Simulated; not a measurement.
# Ba3Bi3Na3, a composed functional: a self-consistent calculation at fixed positions

Program: an electronic-structure code (development build), plane waves with its own PAW datasets. The cell is strained, with displaced atoms. It was generated, and needn't be a real material.

## Input

Lengths are in Å, energies in eV and positions fractional. Keys for the starting density, mixing and convergence are left out.

```yaml
crystal:
  lattice:
    - [4.305982, 7.52097, 0.058119]
    - [-4.400981, 7.575818, 0.082217]
    - [-0.01428, 0.048014, 5.172593]
  atoms:
    - { symbol: Ba, position: [0.408787, 0.603148, 0.947705] }
    - { symbol: Ba, position: [0.558815, 0.008392, 0.963389] }
    - { symbol: Ba, position: [0.04046, 0.38522, 0.044051] }
    - { symbol: Bi, position: [0.999244, 0.954413, 0.973509] }
    - { symbol: Na, position: [0.228632, 0.977583, 0.523343] }
    - { symbol: Na, position: [0.9839, 0.783512, 0.408254] }
    - { symbol: Na, position: [0.737602, 0.282516, 0.502345] }
    - { symbol: Bi, position: [0.685074, 0.670495, 0.528391] }
    - { symbol: Bi, position: [0.30971, 0.381975, 0.523009] }
kpoints:
  mp_grid: { grid: [3, 3, 4], shift: [0.5, 0.0, 0.5] }
magnetization:
  spin_polarized: false
scf:
  occupations: { method: fermi_dirac, width: 0.0154 }
  lower_state_search: "off"
hamiltonian:
  pseudopotentials: { kind: paw }
  xc:
    exchange: { pbe: { weight: 1.0, kappa: 1.185, mu: 0.1968 } }
    correlation: pbe
basis:
  ecutwfc: 420
```

## Result

- Free energy: -59353.3935 eV per cell, -6594.8215 eV per atom (its zero depends on the PAW datasets)
- Energy extrapolated to zero smearing: -59353.3935 eV per cell
- Valence electrons: 102
- k-points at the start of the run: 18
- Spin: not polarised

Electrons near each atom are the smooth valence density's integral over a sphere (radii in Å: Ba 1.40, Bi 1.40, Na 1.40). The spheres may overlap, only waves up to 11 Å⁻¹ are summed, and the values aren't ionic charges.

| Atom | Electrons |
|---|---|
| Ba 1 | 7.39 |
| Ba 2 | 7.35 |
| Ba 3 | 7.35 |
| Bi 4 | 12.96 |
| Na 5 | 8.26 |
| Na 6 | 8.37 |
| Na 7 | 8.23 |
| Bi 8 | 12.94 |
| Bi 9 | 12.97 |

Long-wave Fourier components of the smooth valence density, as the integral over the cell of the density times exp(-iG·r), in electrons:

| h k l | d, Å | Re | Im |
|---|---|---|---|
| 0 1 0 | 7.583 | 0.34 | 6.91 |
| 1 1 0 | 7.547 | 4.74 | 4.17 |
| 1 0 0 | 7.501 | 5.46 | -2.70 |
| 0 0 1 | 5.172 | -15.2 | 4.70 |
| 1 2 0 | 4.380 | 16.3 | -0.68 |
| 1 -1 0 | 4.353 | 19.8 | -4.24 |
| 2 1 0 | 4.333 | 19.0 | 4.45 |
| 1 1 1 | 4.304 | 9.75 | 4.64 |
| 0 1 1 | 4.301 | 14.1 | 1.26 |
| 1 0 1 | 4.267 | 9.08 | -10.4 |
| 1 0 -1 | 4.249 | 6.66 | 4.85 |
| 0 1 -1 | 4.245 | 12.4 | -0.37 |
| 1 1 -1 | 4.230 | 2.41 | 0.79 |
| 0 2 0 | 3.791 | 4.26 | 14.4 |

This state isn't known to be the ground state.
